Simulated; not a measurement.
# F6CeCl2Na, r2SCAN +U: a self-consistent calculation at fixed positions

Program: an electronic-structure code (development build), plane waves with its own PAW datasets. The cell is a known structure type with other elements put in, then strained and with its atoms displaced. It was generated, and needn't be a real material.

## Input

Lengths are in Å, energies in eV and positions fractional. Keys for the starting density, mixing and convergence are left out.

```yaml
crystal:
  lattice:
    - [-0.001358, 4.148413, 4.094229]
    - [4.14009, -0.027933, 4.120803]
    - [4.121485, 4.156383, -0.009328]
  atoms:
    - { symbol: F, position: [0.744317, 0.240658, 0.269743], spin: 0.0 }
    - { symbol: F, position: [0.238018, 0.767591, 0.255006], spin: 0.0 }
    - { symbol: F, position: [0.268259, 0.709217, 0.723671], spin: 0.0 }
    - { symbol: F, position: [0.754492, 0.2747, 0.741011], spin: 0.0 }
    - { symbol: F, position: [0.232029, 0.299124, 0.71884], spin: 0.0 }
    - { symbol: F, position: [0.737904, 0.738824, 0.268722], spin: 0.0 }
    - { symbol: Ce, position: [0.980928, 0.974739, 0.032343], spin: 1.0 }
    - { symbol: Cl, position: [0.270514, 0.263026, 0.219699], spin: 0.0 }
    - { symbol: Cl, position: [0.786107, 0.733574, 0.736751], spin: 0.0 }
    - { symbol: Na, position: [0.496751, 0.509806, 0.501257], spin: 0.0 }
kpoints:
  mp_grid: { grid: [4, 4, 4], shift: [0.0, 0.5, 0.5] }
magnetization:
  spin_polarized: true
scf:
  occupations: { method: cold, width: 0.0129 }
hamiltonian:
  pseudopotentials: { kind: paw }
  xc: r2scan
  hubbard:
    projectors: all-electron-ortho-atomic
    sites: [{ species: Ce, l: f, u_eff: 5.9 }]
    double_counting: amf
basis:
  ecutwfc: 500
```

## Result

- Free energy: -15107.6459 eV per cell, -1510.7646 eV per atom (its zero depends on the PAW datasets)
- Energy extrapolated to zero smearing: -15107.6459 eV per cell
- Valence electrons: 77
- k-points at the start of the run: 32
- Spin: collinear
- Total spin moment of the cell: about 3.0 μB

Electrons near each atom are the smooth valence density's integral over a sphere (radii in Å: F 0.96, Ce 1.40, Cl 1.28, Na 1.40). The spheres may overlap, only waves up to 11 Å⁻¹ are summed, and the values aren't ionic charges. The spin moments are the program's own, from other spheres that don't overlap.

| Atom | Electrons | Spin moment, μB |
|---|---|---|
| F 1 | 6.74 | 0.09 |
| F 2 | 6.77 | 0.05 |
| F 3 | 6.71 | 0.21 |
| F 4 | 6.69 | 0.16 |
| F 5 | 6.65 | 0.26 |
| F 6 | 6.81 | 0.01 |
| Ce 7 | 9.69 | -0.02 |
| Cl 8 | 5.81 | 0.98 |
| Cl 9 | 5.79 | 0.99 |
| Na 10 | 9.86 | 0.00 |

Eigenvalues of the Hubbard occupation matrices (spin up; spin down):

- Ce 7 4f: 0.01 0.03 0.03 0.04 0.08 0.11 0.12; 0.01 0.03 0.04 0.04 0.09 0.11 0.13

Long-wave Fourier components of the smooth valence density, as its integral over the cell times exp(-iG·r), in electrons:

| h k l | d, Å | Re | Im |
|---|---|---|---|
| 0 1 0 | 4.804 | -5.07 | 1.81 |
| 0 0 1 | 4.776 | -4.11 | -1.65 |
| 1 0 0 | 4.763 | 0.29 | 0.79 |
| 1 1 1 | 4.762 | -2.16 | 0.66 |
| 1 0 1 | 4.166 | 17.0 | 0.86 |
| 0 1 1 | 4.131 | 17.8 | -6.83 |
| 1 1 0 | 4.112 | 17.1 | 3.53 |
| 1 -1 0 | 2.941 | 6.45 | 1.82 |
| 0 1 -1 | 2.939 | 7.03 | 5.04 |
| 1 1 2 | 2.927 | 6.98 | -0.41 |
| 1 2 1 | 2.921 | 7.06 | -4.26 |
| 2 1 1 | 2.914 | 6.38 | -0.01 |
| 1 0 -1 | 2.908 | 6.32 | -0.28 |
| 1 -1 1 | 2.518 | -5.68 | -2.00 |

This state isn't known to be the ground state. An open f shell has many self-consistent states, and a run often ends in a higher one.
